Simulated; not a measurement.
# Sb2Cd2Br2S4, a composed functional: a self-consistent calculation at fixed positions

Program: an electronic-structure code (development build), plane waves with its own PAW datasets. The cell is strained, with displaced atoms. It was generated, and needn't be a real material.

## Input

Lengths are in Å, energies in eV and positions fractional. Keys for the starting density, mixing and convergence are left out.

```yaml
crystal:
  lattice:
    - [0.021431, 3.996448, -0.021523]
    - [6.531771, -1.962957, 0.004021]
    - [0.199341, 0.053906, -9.759467]
  atoms:
    - { symbol: Sb, position: [0.30079, 0.572784, 0.305622] }
    - { symbol: Sb, position: [0.708084, 0.433664, 0.691545] }
    - { symbol: Cd, position: [0.995839, 0.999164, 0.006516] }
    - { symbol: Cd, position: [0.016741, 0.015934, 0.503217] }
    - { symbol: Br, position: [0.37878, 0.738872, 0.926954] }
    - { symbol: Br, position: [0.633478, 0.27331, 0.07686] }
    - { symbol: S, position: [0.360367, 0.690399, 0.556309] }
    - { symbol: S, position: [0.637463, 0.296334, 0.457682] }
    - { symbol: S, position: [0.909012, 0.823416, 0.26143] }
    - { symbol: S, position: [0.090253, 0.168062, 0.737123] }
kpoints:
  mp_grid: { grid: [5, 3, 2], shift: [0.5, 0.5, 0.5] }
magnetization:
  spin_polarized: false
scf:
  occupations: { method: fermi_dirac }
  lower_state_search: "off"
hamiltonian:
  pseudopotentials: { kind: paw }
  xc: { exchange: { rpw86: 0.54, b88: 0.46 }, correlation: pbe }
basis:
  ecutwfc: 420
```

## Result

- Free energy: -38884.4086 eV per cell, -3888.4409 eV per atom (its zero depends on the PAW datasets)
- Energy extrapolated to zero smearing: -38884.4086 eV per cell
- Valence electrons: 108
- k-points at the start of the run: 15
- Spin: not polarised

Electrons near each atom are the smooth valence density's integral over a sphere (radii in Å: Sb 1.40, Cd 1.40, Br 1.40, S 1.32). The spheres may overlap, only waves up to 11 Å⁻¹ are summed, and the values aren't ionic charges.

| Atom | Electrons |
|---|---|
| Sb 1 | 12.86 |
| Sb 2 | 12.90 |
| Cd 3 | 18.59 |
| Cd 4 | 18.62 |
| Br 5 | 6.06 |
| Br 6 | 6.05 |
| S 7 | 5.25 |
| S 8 | 5.32 |
| S 9 | 5.30 |
| S 10 | 5.30 |

Long-wave Fourier components of the smooth valence density, as the integral over the cell of the density times exp(-iG·r), in electrons:

| h k l | d, Å | Re | Im |
|---|---|---|---|
| 0 0 1 | 9.759 | -9.74 | -0.13 |
| 0 1 0 | 6.541 | 12.7 | -1.23 |
| 0 1 1 | 5.488 | 19.8 | 1.83 |
| 0 1 -1 | 5.380 | -1.02 | 2.41 |
| 0 0 2 | 4.879 | 20.3 | -3.24 |
| 0 1 2 | 3.952 | 29.8 | -3.17 |
| 0 1 -2 | 3.872 | 48.6 | -1.21 |
| 1 0 0 | 3.833 | 20.4 | -0.83 |
| 1 -1 0 | 3.811 | 25.0 | 0.23 |
| 1 0 1 | 3.588 | -9.09 | 1.87 |
| 1 -1 1 | 3.554 | 10.3 | 0.14 |
| 1 0 -1 | 3.548 | 11.2 | 1.85 |
| 1 -1 -1 | 3.545 | -11.2 | 0.92 |
| 0 2 0 | 3.270 | 25.5 | -3.23 |

This state isn't known to be the ground state.
